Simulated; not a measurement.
# Sc16Au16, a composed functional: a self-consistent calculation at fixed positions

Program: an electronic-structure code (development build), plane waves with its own PAW datasets. The cell is strained, with displaced atoms. It was generated, and needn't be a real material.

## Input

Lengths are in Å, energies in eV and positions fractional. Keys for the starting density, mixing and convergence are left out.

```yaml
crystal:
  lattice:
    - [6.892964, 3.454843, 0.109787]
    - [0.004507, 6.790885, -3.375564]
    - [0.189926, 6.859195, 10.263312]
  atoms:
    - { symbol: Sc, position: [0.247593, 0.973225, 0.160146] }
    - { symbol: Sc, position: [0.249567, 0.713248, 0.39922] }
    - { symbol: Sc, position: [0.252346, 0.462432, 0.658154] }
    - { symbol: Sc, position: [0.269064, 0.227445, 0.903042] }
    - { symbol: Sc, position: [0.242596, 0.850946, 0.781229] }
    - { symbol: Sc, position: [0.237594, 0.593117, 0.029356] }
    - { symbol: Sc, position: [0.254061, 0.335329, 0.280925] }
    - { symbol: Sc, position: [0.253506, 0.096565, 0.529859] }
    - { symbol: Sc, position: [0.749304, 0.904908, 0.462128] }
    - { symbol: Sc, position: [0.754655, 0.649693, 0.725306] }
    - { symbol: Sc, position: [0.758866, 0.397872, 0.97425] }
    - { symbol: Sc, position: [0.763759, 0.160895, 0.22832] }
    - { symbol: Sc, position: [0.768938, 0.761427, 0.097212] }
    - { symbol: Sc, position: [0.752166, 0.537216, 0.343801] }
    - { symbol: Sc, position: [0.74199, 0.278327, 0.590002] }
    - { symbol: Sc, position: [0.752378, 0.030616, 0.837112] }
    - { symbol: Au, position: [0.978588, 0.011706, 0.009507] }
    - { symbol: Au, position: [0.98818, 0.762155, 0.260512] }
    - { symbol: Au, position: [0.004242, 0.493076, 0.509615] }
    - { symbol: Au, position: [0.981596, 0.275821, 0.74257] }
    - { symbol: Au, position: [0.985076, 0.887174, 0.625527] }
    - { symbol: Au, position: [0.001183, 0.613535, 0.881242] }
    - { symbol: Au, position: [0.996855, 0.368187, 0.133838] }
    - { symbol: Au, position: [0.007565, 0.117993, 0.376797] }
    - { symbol: Au, position: [0.500445, 0.938902, 0.311249] }
    - { symbol: Au, position: [0.495332, 0.699511, 0.570104] }
    - { symbol: Au, position: [0.495452, 0.458529, 0.803654] }
    - { symbol: Au, position: [0.503968, 0.197203, 0.066832] }
    - { symbol: Au, position: [0.506639, 0.813449, 0.933091] }
    - { symbol: Au, position: [0.48961, 0.565629, 0.18559] }
    - { symbol: Au, position: [0.508311, 0.316002, 0.435303] }
    - { symbol: Au, position: [0.497936, 0.067588, 0.684489] }
kpoints:
  mp_grid: { grid: [3, 3, 2], shift: [0.0, 0.0, 0.0] }
magnetization:
  spin_polarized: false
scf:
  occupations: { method: fermi_dirac }
  lower_state_search: "off"
hamiltonian:
  pseudopotentials: { kind: paw }
  xc:
    exchange: { pbe: { weight: 1.0, kappa: 0.75, mu: 0.1902 } }
    correlation: pbe
basis:
  ecutwfc: 420
```

## Result

- Free energy: -243670.1596 eV per cell, -7614.6925 eV per atom (its zero depends on the PAW datasets)
- Energy extrapolated to zero smearing: -243669.7671 eV per cell
- Valence electrons: 480
- k-points at the start of the run: 10
- Spin: not polarised

Electrons near each atom are the smooth valence density's integral over a sphere (radii in Å: Sc 1.40, Au 1.40). The spheres may overlap, only waves up to 11 Å⁻¹ are summed, and the values aren't ionic charges.

| Atom | Electrons |
|---|---|
| Sc 1 | 9.47 |
| Sc 2 | 9.47 |
| Sc 3 | 9.49 |
| Sc 4 | 9.45 |
| Sc 5 | 9.44 |
| Sc 6 | 9.45 |
| Sc 7 | 9.48 |
| Sc 8 | 9.48 |
| Sc 9 | 9.52 |
| Sc 10 | 9.55 |
| Sc 11 | 9.49 |
| Sc 12 | 9.55 |
| Sc 13 | 9.48 |
| Sc 14 | 9.48 |
| Sc 15 | 9.51 |
| Sc 16 | 9.45 |
| Au 17 | 17.88 |
| Au 18 | 17.94 |
| Au 19 | 17.89 |
| Au 20 | 17.91 |
| Au 21 | 17.89 |
| Au 22 | 17.93 |
| Au 23 | 17.96 |
| Au 24 | 17.93 |
| Au 25 | 17.91 |
| Au 26 | 17.88 |
| Au 27 | 17.91 |
| Au 28 | 17.87 |
| Au 29 | 17.86 |
| Au 30 | 17.89 |
| Au 31 | 17.93 |
| Au 32 | 17.92 |

Long-wave Fourier components of the smooth valence density, as its integral over the cell times exp(-iG·r), in electrons:

| h k l | d, Å | Re | Im |
|---|---|---|---|
| 0 0 1 | 11.869 | -3.91 | -1.38 |
| 0 1 0 | 6.964 | -2.46 | -3.38 |
| 1 0 0 | 6.865 | 1.81 | 5.88 |
| 1 0 1 | 6.700 | -0.49 | -1.93 |
| 1 1 0 | 6.198 | -0.53 | 0.83 |
| 1 1 1 | 6.135 | 1.06 | -2.73 |
| 0 1 1 | 6.064 | -6.23 | -5.00 |
| 0 1 -1 | 5.951 | -3.37 | 7.27 |
| 0 0 2 | 5.934 | -6.82 | -3.77 |
| 1 0 -1 | 5.395 | 1.83 | 4.95 |
| 1 0 2 | 5.161 | 2.96 | -0.74 |
| 1 1 -1 | 5.020 | -1.20 | 4.73 |
| 1 1 2 | 4.920 | -3.72 | 1.90 |
| 0 1 2 | 4.566 | -5.71 | -1.74 |

This state isn't known to be the ground state.
